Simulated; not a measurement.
# Sb6Si2, a composed functional: a self-consistent calculation at fixed positions

Program: an electronic-structure code (development build), plane waves with its own PAW datasets. The cell is a known structure type with other elements put in, then strained and with its atoms displaced. It was generated, and needn't be a real material.

## Input

Lengths are in Å, energies in eV and positions fractional. Keys for the starting density, mixing and convergence are left out.

```yaml
crystal:
  lattice:
    - [5.436155, -0.010309, -0.02731]
    - [-0.010309, 5.471139, 0.01089]
    - [-0.02731, 0.01089, 5.496945]
  atoms:
    - { symbol: Sb, position: [0.222479, 0.97892, 0.521807] }
    - { symbol: Sb, position: [0.499431, 0.727756, 0.008064] }
    - { symbol: Sb, position: [0.748372, 0.977351, 0.50471] }
    - { symbol: Sb, position: [0.503414, 0.286263, 0.018074] }
    - { symbol: Sb, position: [0.984466, 0.493353, 0.746166] }
    - { symbol: Sb, position: [0.978054, 0.489964, 0.245176] }
    - { symbol: Si, position: [0.012762, 0.002066, 0.000437] }
    - { symbol: Si, position: [0.494136, 0.498746, 0.510581] }
kpoints:
  mp_grid: { grid: [4, 4, 4], shift: [0.5, 0.0, 0.0] }
magnetization:
  spin_polarized: false
scf:
  occupations: { method: fermi_dirac }
  lower_state_search: "off"
hamiltonian:
  pseudopotentials: { kind: paw }
  xc: { exchange: r2scan, correlation: pbe }
basis:
  ecutwfc: 500
```

## Result

- Free energy: -40261.2513 eV per cell, -5032.6564 eV per atom (its zero depends on the PAW datasets)
- Energy extrapolated to zero smearing: -40261.1797 eV per cell
- Valence electrons: 98
- k-points at the start of the run: 32
- Spin: not polarised

Electrons near each atom are the smooth valence density's integral over a sphere (radii in Å: Sb 1.40, Si 1.40). The spheres may overlap, only waves up to 11 Å⁻¹ are summed, and the values aren't ionic charges.

| Atom | Electrons |
|---|---|
| Sb 1 | 13.21 |
| Sb 2 | 13.31 |
| Sb 3 | 13.21 |
| Sb 4 | 13.31 |
| Sb 5 | 13.22 |
| Sb 6 | 13.21 |
| Si 7 | 3.09 |
| Si 8 | 3.13 |

Long-wave Fourier components of the smooth valence density, as its integral over the cell times exp(-iG·r), in electrons:

| h k l | d, Å | Re | Im |
|---|---|---|---|
| 0 0 1 | 5.497 | 0.13 | 0.20 |
| 0 1 0 | 5.471 | -4.73 | 2.24 |
| 1 0 0 | 5.436 | 1.79 | 3.00 |
| 0 1 1 | 3.885 | -22.3 | -0.73 |
| 1 0 -1 | 3.885 | -20.7 | -2.03 |
| 0 1 -1 | 3.870 | -20.1 | -4.63 |
| 1 -1 0 | 3.863 | -12.1 | -1.41 |
| 1 1 0 | 3.849 | -11.5 | -3.52 |
| 1 0 1 | 3.846 | -17.5 | 1.79 |
| 1 -1 -1 | 3.176 | 1.23 | 0.15 |
| 1 1 -1 | 3.159 | 1.25 | -0.82 |
| 1 1 1 | 3.147 | 3.08 | -0.83 |
| 1 -1 1 | 3.146 | 1.73 | -0.10 |
| 0 0 2 | 2.748 | 17.4 | -6.40 |

This state isn't known to be the ground state.
